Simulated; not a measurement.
# Ir2Mn6N2, PBE: a self-consistent calculation at fixed positions

Program: an electronic-structure code (development build), plane waves with its own PAW datasets. The cell is strained, with displaced atoms. It was generated, and needn't be a real material.

## Input

Lengths are in Å, energies in eV and positions fractional. Keys for the starting density, mixing and convergence are left out.

```yaml
crystal:
  lattice:
    - [4.007809, 0.082347, -3.973761]
    - [0.0426, 3.96682, -0.039746]
    - [4.037969, 0.002854, 4.003922]
  atoms:
    - { symbol: Ir, position: [0.946735, 0.993498, 0.989604], spin: 1.0 }
    - { symbol: Ir, position: [0.48002, 0.914973, 0.478482], spin: 1.0 }
    - { symbol: Mn, position: [0.239085, 0.550078, 0.738767], spin: 4.5 }
    - { symbol: Mn, position: [0.787474, 0.528063, 0.27044], spin: 4.5 }
    - { symbol: Mn, position: [0.981644, 0.952406, 0.485899], spin: 4.5 }
    - { symbol: Mn, position: [0.501137, 0.025239, 0.015116], spin: 4.5 }
    - { symbol: Mn, position: [0.246977, 0.450113, 0.24227], spin: 4.5 }
    - { symbol: Mn, position: [0.741019, 0.462964, 0.759894], spin: 4.5 }
    - { symbol: "N", position: [0.054862, 0.499763, 0.47001] }
    - { symbol: "N", position: [0.474486, 0.442748, 0.989428] }
kpoints:
  mp_grid: { grid: [3, 5, 3], shift: [0.0, 0.5, 0.5] }
magnetization:
  spin_polarized: true
  magnetic_field: -179.28
scf:
  occupations: { method: fermi_dirac }
hamiltonian:
  pseudopotentials: { kind: paw }
  xc: pbe
basis:
  ecutwfc: 420
```

## Result

- Free energy: -48031.2294 eV per cell, -4803.1229 eV per atom (its zero depends on the PAW datasets)
- Energy extrapolated to zero smearing: -48031.0975 eV per cell
- Valence electrons: 134
- k-points at the start of the run: 23
- Spin: collinear
- Total spin moment of the cell: about -0.2 μB

Electrons near each atom are the smooth valence density's integral over a sphere (radii in Å: Ir 1.40, Mn 1.40, N 1.02). The spheres may overlap, only waves up to 11 Å⁻¹ are summed, and the values aren't ionic charges. The spin moments are the program's own, from other spheres that don't overlap.

| Atom | Electrons | Spin moment, μB |
|---|---|---|
| Ir 1 | 15.93 | 0.05 |
| Ir 2 | 15.91 | -0.07 |
| Mn 3 | 14.94 | -2.43 |
| Mn 4 | 14.85 | -2.51 |
| Mn 5 | 14.94 | 2.13 |
| Mn 6 | 15.29 | 2.03 |
| Mn 7 | 15.47 | -2.09 |
| Mn 8 | 14.57 | 2.77 |
| N 9 | 5.35 | 0.03 |
| N 10 | 5.22 | -0.03 |

Long-wave Fourier components of the smooth valence density, as its integral over the cell times exp(-iG·r), in electrons:

| h k l | d, Å | Re | Im |
|---|---|---|---|
| 0 0 1 | 5.686 | -1.02 | -3.95 |
| 1 0 0 | 5.642 | 2.53 | 2.02 |
| 1 0 1 | 4.022 | -8.75 | 3.28 |
| 1 0 -1 | 3.988 | -6.76 | 5.86 |
| 0 1 0 | 3.966 | -7.42 | 6.46 |
| 1 1 0 | 3.290 | -1.70 | 7.09 |
| 0 1 1 | 3.254 | 1.61 | -14.0 |
| 0 1 -1 | 3.251 | 4.40 | -10.1 |
| 1 -1 0 | 3.201 | -2.90 | 3.13 |
| 1 1 1 | 2.855 | 3.05 | 22.9 |
| 0 0 2 | 2.843 | 4.65 | 6.70 |
| 1 1 -1 | 2.841 | 3.27 | -7.38 |
| 2 0 0 | 2.821 | 2.82 | 10.9 |
| 1 -1 1 | 2.794 | 4.54 | -7.07 |

This state isn't known to be the ground state.
